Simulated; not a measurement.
# Au3Lu, a composed functional: a self-consistent calculation at fixed positions

Program: an electronic-structure code (development build), plane waves with its own PAW datasets. The cell is a known structure type with other elements put in, at an estimated volume. It was generated, and needn't be a real material.

## Input

Lengths are in Å, energies in eV and positions fractional. Keys for the starting density, mixing and convergence are left out.

```yaml
crystal:
  lattice:
    - [4.148325, 0.0, 0.0]
    - [0.0, 4.148325, 0.0]
    - [0.0, 0.0, 4.148325]
  atoms:
    - { symbol: Au, position: [0.0, 0.5, 0.5] }
    - { symbol: Au, position: [0.5, 0.0, 0.5] }
    - { symbol: Au, position: [0.5, 0.5, 0.0] }
    - { symbol: Lu, position: [0.0, 0.0, 0.0] }
kpoints:
  mp_grid: { grid: [4, 4, 4], shift: [0.5, 0.5, 0.5] }
magnetization:
  spin_polarized: false
scf:
  occupations: { method: fermi_dirac }
  lower_state_search: "off"
hamiltonian:
  pseudopotentials: { kind: paw }
  xc: { exchange: { rpbe: 0.25, b88: 0.75 }, correlation: pbe }
basis:
  ecutwfc: 420
```

## Result

- Free energy: -54314.3665 eV per cell, -13578.5916 eV per atom (its zero depends on the PAW datasets)
- Energy extrapolated to zero smearing: -54314.3099 eV per cell
- Valence electrons: 82
- k-points at the start of the run: 4
- Spin: not polarised

Electrons near each atom are the smooth valence density's integral over a sphere (radii in Å: Au 1.40, Lu 1.40). The spheres may overlap, only waves up to 11 Å⁻¹ are summed, and the values aren't ionic charges.

| Atom | Electrons |
|---|---|
| Au 1 | 17.98 |
| Au 2 | 17.98 |
| Au 3 | 17.98 |
| Lu 4 | 22.99 |

Long-wave Fourier components of the smooth valence density, as its integral over the cell times exp(-iG·r), in electrons:

| h k l | d, Å | Re | Im |
|---|---|---|---|
| 0 0 1 | 4.148 | 5.42 | 0.00 |
| 0 1 0 | 4.148 | 5.42 | 0.00 |
| 1 0 0 | 4.148 | 5.42 | 0.00 |
| 0 1 1 | 2.933 | 5.46 | 0.00 |
| 0 1 -1 | 2.933 | 5.46 | 0.00 |
| 1 0 1 | 2.933 | 5.46 | 0.00 |
| 1 0 -1 | 2.933 | 5.46 | 0.00 |
| 1 1 0 | 2.933 | 5.46 | 0.00 |
| 1 -1 0 | 2.933 | 5.46 | 0.00 |
| 1 1 1 | 2.395 | 42.2 | 0.00 |
| 1 1 -1 | 2.395 | 42.2 | 0.00 |
| 1 -1 1 | 2.395 | 42.2 | 0.00 |
| 1 -1 -1 | 2.395 | 42.2 | 0.00 |
| 0 0 2 | 2.074 | 35.4 | 0.00 |

This state isn't known to be the ground state.
